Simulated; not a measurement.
# C4H4, HSE06: a self-consistent calculation at fixed positions

Program: an electronic-structure code (development build), plane waves with its own PAW datasets. The cell matches entry 2100843 of the Crystallography Open Database, at 1.016 times its volume per atom.

## Input

Lengths are in Å, energies in eV and positions fractional. Keys for the starting density, mixing and convergence are left out.

```yaml
crystal:
  lattice:
    - [-6.230044, 0.0, 0.0]
    - [0.0, -3.027069, 2.803419]
    - [0.0, 3.027069, 2.803419]
  atoms:
    - { symbol: C, position: [0.9379, 0.9244, 0.0756] }
    - { symbol: C, position: [0.0621, 0.0756, 0.9244] }
    - { symbol: C, position: [0.4379, 0.5756, 0.4244] }
    - { symbol: C, position: [0.5621, 0.4244, 0.5756] }
    - { symbol: H, position: [0.8291, 0.7865, 0.2135] }
    - { symbol: H, position: [0.1709, 0.2135, 0.7865] }
    - { symbol: H, position: [0.3291, 0.7135, 0.2865] }
    - { symbol: H, position: [0.6709, 0.2865, 0.7135] }
kpoints:
  mp_grid: { grid: [2, 3, 3], shift: [0, 0, 0] }
magnetization:
  spin_polarized: false
scf:
  occupations: { method: cold, width: 0.0505 }
hamiltonian:
  pseudopotentials: { kind: paw }
  xc: hse06
basis:
  ecutwfc: 420
```

## Result

The hybrid ran on the mesh above. Its free energy and density were then corrected to a 3×5×5 mesh, by adding the change that a PBE run showed between the two meshes.

- Free energy: -1062.8824 eV per cell, -132.8603 eV per atom (its zero depends on the PAW datasets)
- Valence electrons: 20
- k-points at the start of the run: 8
- Spin: not polarised

Electrons near each atom are the smooth valence density's integral over a sphere (radii in Å: C 1.06, H 0.66). The spheres may overlap, only waves up to 11 Å⁻¹ are summed, and the values aren't ionic charges.

| Atom | Electrons |
|---|---|
| C 1 | 4.52 |
| C 2 | 4.52 |
| C 3 | 4.52 |
| C 4 | 4.52 |
| H 5 | 0.84 |
| H 6 | 0.84 |
| H 7 | 0.84 |
| H 8 | 0.84 |

Long-wave Fourier components of the smooth valence density, as the integral over the cell of the density times exp(-iG·r), in electrons:

| h k l | d, Å | Re | Im |
|---|---|---|---|
| 1 0 1 | 3.433 | 9.11 | 0.00 |
| 1 0 -1 | 3.433 | 9.11 | 0.00 |
| 1 1 0 | 3.433 | 9.11 | 0.00 |
| 1 -1 0 | 3.433 | 9.11 | 0.00 |
| 2 0 0 | 3.115 | 5.80 | 0.00 |
| 0 1 -1 | 3.027 | 3.60 | 0.00 |
| 0 1 1 | 2.803 | 10.8 | 0.00 |
| 1 1 -1 | 2.723 | -3.36 | 0.00 |
| 1 -1 1 | 2.723 | 3.36 | 0.00 |
| 2 0 1 | 2.483 | 3.94 | 0.00 |
| 2 0 -1 | 2.483 | -3.94 | 0.00 |
| 2 1 0 | 2.483 | -3.94 | 0.00 |
| 2 -1 0 | 2.483 | 3.94 | 0.00 |
| 2 1 -1 | 2.171 | 3.49 | 0.00 |

This state isn't known to be the ground state.
